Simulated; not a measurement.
# Ru4Zr2, a composed functional: a self-consistent calculation at fixed positions

Program: an electronic-structure code (development build), plane waves with its own PAW datasets. The cell is a known structure type with other elements put in, at an estimated volume. It was generated, and needn't be a real material.

## Input

Lengths are in Å, energies in eV and positions fractional. Keys for the starting density, mixing and convergence are left out.

```yaml
crystal:
  lattice:
    - [0.0, 3.67279745, 3.67279745]
    - [3.67279745, 0.0, 3.67279745]
    - [3.67279745, 3.67279745, 0.0]
  atoms:
    - { symbol: Ru, position: [0.625, 0.625, 0.625] }
    - { symbol: Ru, position: [0.125, 0.625, 0.625] }
    - { symbol: Ru, position: [0.625, 0.625, 0.125] }
    - { symbol: Ru, position: [0.625, 0.125, 0.625] }
    - { symbol: Zr, position: [0.0, 0.0, 0.0] }
    - { symbol: Zr, position: [0.25, 0.25, 0.25] }
kpoints:
  mp_grid: { grid: [4, 4, 4], shift: [0.0, 0.0, 0.0] }
magnetization:
  spin_polarized: false
scf:
  occupations: { method: fermi_dirac }
  lower_state_search: "off"
hamiltonian:
  pseudopotentials: { kind: paw }
  xc:
    exchange: { pbe: { weight: 1.0, kappa: 1.211, mu: 0.1558 } }
    correlation: { pbe: { weight: 1.0, beta: 0.0514 } }
basis:
  ecutwfc: 420
```

## Result

- Free energy: -31667.1638 eV per cell, -5277.8606 eV per atom (its zero depends on the PAW datasets)
- Energy extrapolated to zero smearing: -31667.0397 eV per cell
- Valence electrons: 88
- k-points at the start of the run: 8
- Spin: not polarised

Electrons near each atom are the smooth valence density's integral over a sphere (radii in Å: Ru 1.40, Zr 1.40). The spheres may overlap, only waves up to 11 Å⁻¹ are summed, and the values aren't ionic charges.

| Atom | Electrons |
|---|---|
| Ru 1 | 15.40 |
| Ru 2 | 15.40 |
| Ru 3 | 15.40 |
| Ru 4 | 15.40 |
| Zr 5 | 10.02 |
| Zr 6 | 10.02 |

Long-wave Fourier components of the smooth valence density, as the integral over the cell of the density times exp(-iG·r), in electrons:

| h k l | d, Å | Re | Im |
|---|---|---|---|
| 0 0 1 | 4.241 | -9.21 | 9.21 |
| 0 1 0 | 4.241 | -9.21 | 9.21 |
| 1 0 0 | 4.241 | -9.21 | 9.21 |
| 1 1 1 | 4.241 | -9.21 | -9.21 |
| 1 2 1 | 2.597 | 9.67 | 0.00 |
| 2 1 1 | 2.597 | 9.67 | 0.00 |
| 0 1 -1 | 2.597 | 9.67 | 0.00 |
| 1 0 -1 | 2.597 | 9.67 | 0.00 |
| 1 1 2 | 2.597 | 9.67 | 0.00 |
| 1 -1 0 | 2.597 | 9.67 | 0.00 |
| 1 2 2 | 2.215 | 13.3 | -13.3 |
| 2 1 2 | 2.215 | 13.3 | -13.3 |
| 0 1 2 | 2.215 | 13.3 | 13.3 |
| 0 2 1 | 2.215 | 13.3 | 13.3 |

This state isn't known to be the ground state.
